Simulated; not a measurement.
# B2Fe2O6, HSE06: a self-consistent calculation at fixed positions

Program: an electronic-structure code (development build), plane waves with its own PAW datasets. The cell is strained, with displaced atoms. It was generated, and needn't be a real material.

## Input

Lengths are in Å, energies in eV and positions fractional. Keys for the starting density, mixing and convergence are left out.

```yaml
crystal:
  lattice:
    - [2.332928, 3.907959, 0.048621]
    - [-2.33398, 3.908567, 0.001321]
    - [0.049748, -2.575397, 4.794601]
  atoms:
    - { symbol: B, position: [0.264939, 0.240992, 0.755162] }
    - { symbol: B, position: [0.760046, 0.766516, 0.276319] }
    - { symbol: Fe, position: [0.001007, 0.019118, 0.998047] }
    - { symbol: Fe, position: [0.542865, 0.477143, 0.520555] }
    - { symbol: O, position: [0.555273, 0.921123, 0.740218] }
    - { symbol: O, position: [0.253166, 0.553543, 0.736796] }
    - { symbol: O, position: [0.952556, 0.245537, 0.751607] }
    - { symbol: O, position: [0.42962, 0.058343, 0.254852] }
    - { symbol: O, position: [0.763544, 0.440616, 0.262443] }
    - { symbol: O, position: [0.044398, 0.764619, 0.239459] }
kpoints:
  mp_grid: { grid: [3, 3, 3], shift: [0, 0, 0] }
magnetization:
  spin_polarized: false
scf:
  occupations: { method: fermi_dirac }
hamiltonian:
  pseudopotentials: { kind: paw }
  xc: hse06
basis:
  ecutwfc: 420
```

## Result

The hybrid ran on the mesh above. Its free energy and density were then corrected to a 5×5×4 mesh, by adding the change that a PBE run showed between the two meshes.

- Free energy: -12673.0420 eV per cell, -1267.3042 eV per atom (its zero depends on the PAW datasets)
- Valence electrons: 74
- k-points at the start of the run: 14
- Spin: not polarised

Electrons near each atom are the smooth valence density's integral over a sphere (radii in Å: B 1.15, Fe 1.40, O 0.95). The spheres may overlap, only waves up to 11 Å⁻¹ are summed, and the values aren't ionic charges.

| Atom | Electrons |
|---|---|
| B 1 | 4.70 |
| B 2 | 4.68 |
| Fe 3 | 16.17 |
| Fe 4 | 16.34 |
| O 5 | 5.87 |
| O 6 | 5.85 |
| O 7 | 5.91 |
| O 8 | 5.83 |
| O 9 | 5.85 |
| O 10 | 5.86 |

Long-wave Fourier components of the smooth valence density, as its integral over the cell times exp(-iG·r), in electrons:

| h k l | d, Å | Re | Im |
|---|---|---|---|
| 0 0 1 | 4.810 | -1.06 | 1.87 |
| 1 0 0 | 3.884 | 1.13 | 2.92 |
| 0 1 0 | 3.850 | 0.60 | -2.88 |
| 1 1 -1 | 3.760 | -0.03 | -1.63 |
| 0 1 -1 | 3.520 | 19.0 | 2.34 |
| 1 0 -1 | 3.467 | 18.8 | -1.28 |
| 1 1 0 | 3.455 | 17.9 | -4.00 |
| 1 0 1 | 2.713 | 25.7 | -5.07 |
| 0 1 1 | 2.667 | 25.0 | -1.52 |
| 1 1 -2 | 2.634 | 23.3 | 0.95 |
| 0 0 2 | 2.405 | -4.70 | -2.71 |
| 0 1 -2 | 2.354 | -0.79 | -5.28 |
| 1 1 1 | 2.336 | 0.94 | 1.64 |
| 1 -1 0 | 2.333 | 10.1 | -2.62 |

This state isn't known to be the ground state.
